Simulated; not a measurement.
# ZnPtC6N6, r2SCAN: a self-consistent calculation at fixed positions

Program: an electronic-structure code (development build), plane waves with its own PAW datasets. The cell matches entry 4100932 of the Crystallography Open Database, at 1.000 times its volume per atom.

## Input

Lengths are in Å, energies in eV and positions fractional. Keys for the starting density, mixing and convergence are left out.

```yaml
crystal:
  lattice:
    - [0.0, 5.2593, 5.2593]
    - [5.2593, 0.0, 5.2593]
    - [5.2593, 5.2593, 0.0]
  atoms:
    - { symbol: Zn, position: [0.5, 0.5, 0.5] }
    - { symbol: Pt, position: [0.0, 0.0, 0.0] }
    - { symbol: C, position: [0.1931, 0.1931, 0.8069] }
    - { symbol: C, position: [0.8069, 0.8069, 0.1931] }
    - { symbol: C, position: [0.8069, 0.1931, 0.1931] }
    - { symbol: C, position: [0.1931, 0.8069, 0.8069] }
    - { symbol: C, position: [0.1931, 0.8069, 0.1931] }
    - { symbol: C, position: [0.8069, 0.1931, 0.8069] }
    - { symbol: "N", position: [0.2967, 0.2967, 0.7033] }
    - { symbol: "N", position: [0.7033, 0.7033, 0.2967] }
    - { symbol: "N", position: [0.7033, 0.2967, 0.2967] }
    - { symbol: "N", position: [0.2967, 0.7033, 0.7033] }
    - { symbol: "N", position: [0.2967, 0.7033, 0.2967] }
    - { symbol: "N", position: [0.7033, 0.2967, 0.7033] }
kpoints:
  mp_grid: { grid: [3, 3, 3], shift: [0.0, 0.0, 0.0] }
magnetization:
  spin_polarized: false
scf:
  occupations: { method: methfessel_paxton, width: 0.1435 }
  lower_state_search: "off"
hamiltonian:
  pseudopotentials: { kind: paw }
  xc: r2scan
basis:
  ecutwfc: 500
```

## Result

- Free energy: -19675.6658 eV per cell, -1405.4047 eV per atom (its zero depends on the PAW datasets)
- Energy extrapolated to zero smearing: -19675.6658 eV per cell
- Valence electrons: 84
- k-points at the start of the run: 4
- Spin: not polarised

Electrons near each atom are the smooth valence density's integral over a sphere (radii in Å: Zn 1.40, Pt 1.40, C 1.06, N 1.02). The spheres may overlap, only waves up to 11 Å⁻¹ are summed, and the values aren't ionic charges.

| Atom | Electrons |
|---|---|
| Zn 1 | 11.40 |
| Pt 2 | 17.70 |
| C 3 | 4.95 |
| C 4 | 4.95 |
| C 5 | 4.95 |
| C 6 | 4.95 |
| C 7 | 4.95 |
| C 8 | 4.95 |
| N 9 | 5.52 |
| N 10 | 5.52 |
| N 11 | 5.52 |
| N 12 | 5.52 |
| N 13 | 5.52 |
| N 14 | 5.52 |

Long-wave Fourier components of the smooth valence density, as its integral over the cell times exp(-iG·r), in electrons:

| h k l | d, Å | Re | Im |
|---|---|---|---|
| 1 1 1 | 6.073 | 4.07 | 0.00 |
| 0 0 1 | 6.073 | 4.07 | 0.00 |
| 0 1 0 | 6.073 | 4.07 | 0.00 |
| 1 0 0 | 6.073 | 4.07 | 0.00 |
| 0 1 1 | 5.259 | 43.7 | 0.00 |
| 1 0 1 | 5.259 | 43.7 | 0.00 |
| 1 1 0 | 5.259 | 43.7 | 0.00 |
| 1 2 1 | 3.719 | 13.9 | 0.00 |
| 2 1 1 | 3.719 | 13.9 | 0.00 |
| 0 1 -1 | 3.719 | 13.9 | 0.00 |
| 1 0 -1 | 3.719 | 13.9 | 0.00 |
| 1 1 2 | 3.719 | 13.9 | 0.00 |
| 1 -1 0 | 3.719 | 13.9 | 0.00 |
| 0 2 1 | 3.171 | 3.17 | 0.00 |

This state isn't known to be the ground state.
